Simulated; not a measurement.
# Zr4Cu2S8, a composed functional +U: a self-consistent calculation at fixed positions

Program: an electronic-structure code (development build), plane waves with its own PAW datasets. The cell is a slab in vacuum. It was generated, and needn't be a real material.

## Input

Lengths are in Å, energies in eV and positions fractional. Keys for the starting density, mixing and convergence are left out.

```yaml
crystal:
  lattice:
    - [7.664256, 0.0, 0.0]
    - [3.363227, -6.5023, 0.0]
    - [0.0, 0.0, 21.63628384]
  atoms:
    - { symbol: Zr, position: [0.921861, 0.887131, 0.60508707], spin: 0.0 }
    - { symbol: Zr, position: [0.781307, 0.740141, 0.45869008], spin: 0.0 }
    - { symbol: Zr, position: [0.430068, 0.896104, 0.60714141], spin: 0.0 }
    - { symbol: Zr, position: [0.92128, 0.363771, 0.60087421], spin: 0.0 }
    - { symbol: Cu, position: [0.12205, 0.039633, 0.426846], spin: 1.0 }
    - { symbol: Cu, position: [0.426187, 0.402337, 0.50358425], spin: -1.0 }
    - { symbol: S, position: [0.62967, 0.538173, 0.53663766], spin: 0.0 }
    - { symbol: S, position: [0.107002, 0.035514, 0.53468676], spin: 0.0 }
    - { symbol: S, position: [0.088727, 0.540541, 0.53314886], spin: 0.0 }
    - { symbol: S, position: [0.897607, 0.441135, 0.39895466], spin: 0.0 }
    - { symbol: S, position: [0.418193, 0.408662, 0.40205252], spin: 0.0 }
    - { symbol: S, position: [0.92111, 0.884209, 0.39285859], spin: 0.0 }
    - { symbol: S, position: [0.58608, 0.069346, 0.5349119], spin: 0.0 }
    - { symbol: S, position: [0.429161, 0.903379, 0.39734755], spin: 0.0 }
kpoints:
  mp_grid: { grid: [3, 3, 1], shift: [0.5, 0.0, 0.0] }
magnetization:
  spin_polarized: true
scf:
  occupations: { method: gaussian, width: 0.0714 }
hamiltonian:
  pseudopotentials: { kind: paw }
  xc:
    exchange: { pbe: { weight: 1.0, kappa: 1.155, mu: 0.1524 } }
    correlation: { pbe: { weight: 1.0, beta: 0.0349 } }
  hubbard:
    projectors: all-electron-ortho-atomic
    sites: [{ species: Cu, l: d, u_eff: 5.49 }]
efield:
  axis: 3
  dipole_correction: true
basis:
  ecutwfc: 420
```

## Result

- Free energy: -36987.7728 eV per cell, -2641.9838 eV per atom (its zero depends on the PAW datasets)
- Energy extrapolated to zero smearing: -36987.7598 eV per cell
- Valence electrons: 134
- k-points at the start of the run: 5
- Spin: collinear
- Total spin moment of the cell: about -2.6 μB

Electrons near each atom are the smooth valence density's integral over a sphere (radii in Å: Zr 1.40, Cu 1.40, S 1.32). The spheres may overlap, only waves up to 11 Å⁻¹ are summed, and the values aren't ionic charges. The spin moments are the program's own, from other spheres that don't overlap.

| Atom | Electrons | Spin moment, μB |
|---|---|---|
| Zr 1 | 9.81 | -0.74 |
| Zr 2 | 10.16 | -0.02 |
| Zr 3 | 9.81 | -0.76 |
| Zr 4 | 9.92 | -0.46 |
| Cu 5 | 18.54 | 0.05 |
| Cu 6 | 18.79 | 0.06 |
| S 7 | 5.37 | 0.03 |
| S 8 | 5.34 | 0.00 |
| S 9 | 5.32 | 0.01 |
| S 10 | 5.16 | 0.23 |
| S 11 | 4.91 | 0.68 |
| S 12 | 5.24 | 0.17 |
| S 13 | 5.33 | 0.04 |
| S 14 | 5.10 | 0.27 |

Long-wave Fourier components of the smooth valence density, as its integral over the cell times exp(-iG·r), in electrons:

| h k l | d, Å | Re | Im |
|---|---|---|---|
| 0 0 1 | 21.636 | -117 | 1.35 |
| 0 0 2 | 10.818 | 74.9 | -0.68 |
| 0 0 3 | 7.212 | -26.3 | -1.98 |
| 1 0 0 | 6.808 | 7.50 | -3.90 |
| 0 1 0 | 6.502 | 9.72 | 1.20 |
| 1 0 1 | 6.494 | -9.83 | 2.87 |
| 1 0 -1 | 6.494 | 1.08 | 5.82 |
| 1 1 0 | 6.392 | 3.01 | -7.21 |
| 0 1 1 | 6.227 | -6.92 | -1.38 |
| 0 1 -1 | 6.227 | -4.81 | 2.27 |
| 1 1 1 | 6.130 | -4.12 | 1.14 |
| 1 1 -1 | 6.130 | -2.63 | 6.66 |
| 1 0 2 | 5.762 | 5.22 | -1.59 |
| 1 0 -2 | 5.762 | -12.7 | -8.81 |

This state isn't known to be the ground state.
